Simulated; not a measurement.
# I2Na2O4H8, r2SCAN: a self-consistent calculation at fixed positions

Program: an electronic-structure code (development build), plane waves with its own PAW datasets. The cell comes from a database entry, at a slightly scaled volume.

## Input

Lengths are in Å, energies in eV and positions fractional. Keys for the starting density, mixing and convergence are left out.

```yaml
crystal:
  lattice:
    - [6.053338, 0.0, 0.0]
    - [-3.013427, 6.55468, 0.0]
    - [-1.055223, -3.142104, 6.42768]
  atoms:
    - { symbol: I, position: [0.13488, 0.877, 0.22314] }
    - { symbol: I, position: [0.86512, 0.123, 0.77686] }
    - { symbol: Na, position: [0.81825, 0.64198, 0.48136] }
    - { symbol: Na, position: [0.18175, 0.35802, 0.51864] }
    - { symbol: O, position: [0.38251, 0.51221, 0.2879] }
    - { symbol: O, position: [0.61749, 0.48779, 0.7121] }
    - { symbol: O, position: [0.21524, 0.7204, 0.71123] }
    - { symbol: O, position: [0.78476, 0.2796, 0.28877] }
    - { symbol: H, position: [0.382028, 0.848174, 0.733314] }
    - { symbol: H, position: [0.617972, 0.151826, 0.266686] }
    - { symbol: H, position: [0.210063, 0.74433, 0.852573] }
    - { symbol: H, position: [0.789937, 0.25567, 0.147427] }
    - { symbol: H, position: [0.274529, 0.378016, 0.152909] }
    - { symbol: H, position: [0.725471, 0.621984, 0.847091] }
    - { symbol: H, position: [0.34703, 0.632456, 0.283509] }
    - { symbol: H, position: [0.65297, 0.367544, 0.716491] }
kpoints:
  mp_grid: { grid: [4, 3, 3], shift: [0.5, 0.5, 0.0] }
magnetization:
  spin_polarized: false
scf:
  occupations: { method: cold, width: 0.0361 }
  lower_state_search: "off"
hamiltonian:
  pseudopotentials: { kind: paw }
  xc: r2scan
basis:
  ecutwfc: 500
```

## Result

- Free energy: -20443.2401 eV per cell, -1277.7025 eV per atom (its zero depends on the PAW datasets)
- Energy extrapolated to zero smearing: -20443.2401 eV per cell
- Valence electrons: 84
- k-points at the start of the run: 18
- Spin: not polarised

Electrons near each atom are the smooth valence density's integral over a sphere (radii in Å: I 1.40, Na 1.40, O 0.95, H 0.66). The spheres may overlap, only waves up to 11 Å⁻¹ are summed, and the values aren't ionic charges.

| Atom | Electrons |
|---|---|
| I 1 | 15.13 |
| I 2 | 15.13 |
| Na 3 | 8.26 |
| Na 4 | 8.26 |
| O 5 | 5.99 |
| O 6 | 5.99 |
| O 7 | 5.99 |
| O 8 | 5.99 |
| H 9 | 1.00 |
| H 10 | 1.00 |
| H 11 | 1.00 |
| H 12 | 1.00 |
| H 13 | 1.00 |
| H 14 | 1.00 |
| H 15 | 1.00 |
| H 16 | 1.00 |

Long-wave Fourier components of the smooth valence density, as its integral over the cell times exp(-iG·r), in electrons:

| h k l | d, Å | Re | Im |
|---|---|---|---|
| 0 0 1 | 6.428 | -15.3 | 0.00 |
| 0 1 0 | 5.889 | -3.80 | 0.00 |
| 0 1 -1 | 5.789 | 6.74 | 0.00 |
| 1 -1 0 | 5.483 | 0.12 | 0.00 |
| 1 0 0 | 5.186 | 17.6 | 0.00 |
| 1 0 -1 | 4.915 | 14.1 | 0.00 |
| 1 -1 1 | 4.293 | -23.4 | 0.00 |
| 1 -1 -1 | 4.059 | 10.9 | 0.00 |
| 0 1 1 | 3.622 | 21.1 | 0.00 |
| 0 1 -2 | 3.552 | -18.7 | 0.00 |
| 1 1 -1 | 3.540 | 11.7 | 0.00 |
| 1 0 1 | 3.505 | -14.4 | 0.00 |
| 1 -2 1 | 3.434 | -22.9 | 0.00 |
| 1 -2 0 | 3.390 | -35.5 | 0.00 |

This state isn't known to be the ground state.
